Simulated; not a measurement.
# Li2Zn2B2O6, PBEsol: a self-consistent calculation at fixed positions

Program: an electronic-structure code (development build), plane waves with its own PAW datasets. The cell is a known structure type with other elements put in, at an estimated volume. It was generated, and needn't be a real material.

## Input

Lengths are in Å, energies in eV and positions fractional. Keys for the starting density, mixing and convergence are left out.

```yaml
crystal:
  lattice:
    - [4.781336, 0.0, 0.0]
    - [2.346627, 4.236908, 0.0]
    - [1.881496, 1.541831, 5.585171]
  atoms:
    - { symbol: Li, position: [0.7419, 0.1288, 0.1632] }
    - { symbol: Li, position: [0.2581, 0.8712, 0.8368] }
    - { symbol: Zn, position: [0.3572, 0.7275, 0.3424] }
    - { symbol: Zn, position: [0.6428, 0.2725, 0.6576] }
    - { symbol: B, position: [0.0705, 0.403, 0.2692] }
    - { symbol: B, position: [0.9295, 0.597, 0.7308] }
    - { symbol: O, position: [0.1246, 0.688, 0.20826] }
    - { symbol: O, position: [0.8754, 0.312, 0.79174] }
    - { symbol: O, position: [0.3294, 0.0983, 0.2598] }
    - { symbol: O, position: [0.6706, 0.9017, 0.7402] }
    - { symbol: O, position: [0.2565, 0.5768, 0.66029] }
    - { symbol: O, position: [0.7435, 0.4232, 0.33971] }
kpoints:
  mp_grid: { grid: [4, 5, 3], shift: [0.0, 0.0, 0.0] }
magnetization:
  spin_polarized: false
scf:
  occupations: { method: fermi_dirac, width: 0.052 }
  lower_state_search: "off"
hamiltonian:
  pseudopotentials: { kind: paw }
  xc: pbesol
basis:
  ecutwfc: 420
```

## Result

- Free energy: -10642.5252 eV per cell, -886.8771 eV per atom (its zero depends on the PAW datasets)
- Energy extrapolated to zero smearing: -10642.5252 eV per cell
- Valence electrons: 72
- k-points at the start of the run: 31
- Spin: not polarised

Electrons near each atom are the smooth valence density's integral over a sphere (radii in Å: Li 1.40, Zn 1.40, B 1.15, O 0.95). The spheres may overlap, only waves up to 11 Å⁻¹ are summed, and the values aren't ionic charges.

| Atom | Electrons |
|---|---|
| Li 1 | 3.32 |
| Li 2 | 3.32 |
| Zn 3 | 14.54 |
| Zn 4 | 14.54 |
| B 5 | 4.80 |
| B 6 | 4.80 |
| O 7 | 5.96 |
| O 8 | 5.96 |
| O 9 | 6.01 |
| O 10 | 6.01 |
| O 11 | 6.01 |
| O 12 | 6.01 |

Long-wave Fourier components of the smooth valence density, as its integral over the cell times exp(-iG·r), in electrons:

| h k l | d, Å | Re | Im |
|---|---|---|---|
| 0 0 1 | 5.585 | -13.3 | 0.00 |
| 1 0 0 | 4.130 | -7.20 | 0.00 |
| 0 1 0 | 4.084 | -7.12 | 0.00 |
| 1 1 1 | 3.957 | -17.0 | 0.00 |
| 0 1 1 | 3.816 | 16.9 | 0.00 |
| 1 1 0 | 3.809 | 15.7 | 0.00 |
| 1 0 1 | 3.606 | -8.71 | 0.00 |
| 1 0 -1 | 3.094 | 23.2 | 0.00 |
| 0 1 -1 | 2.945 | -3.79 | 0.00 |
| 1 1 2 | 2.852 | 19.8 | 0.00 |
| 0 0 2 | 2.793 | -29.9 | 0.00 |
| 1 1 -1 | 2.691 | 0.16 | 0.00 |
| 0 1 2 | 2.658 | -7.88 | 0.00 |
| 1 0 2 | 2.505 | 6.35 | 0.00 |

This state isn't known to be the ground state.
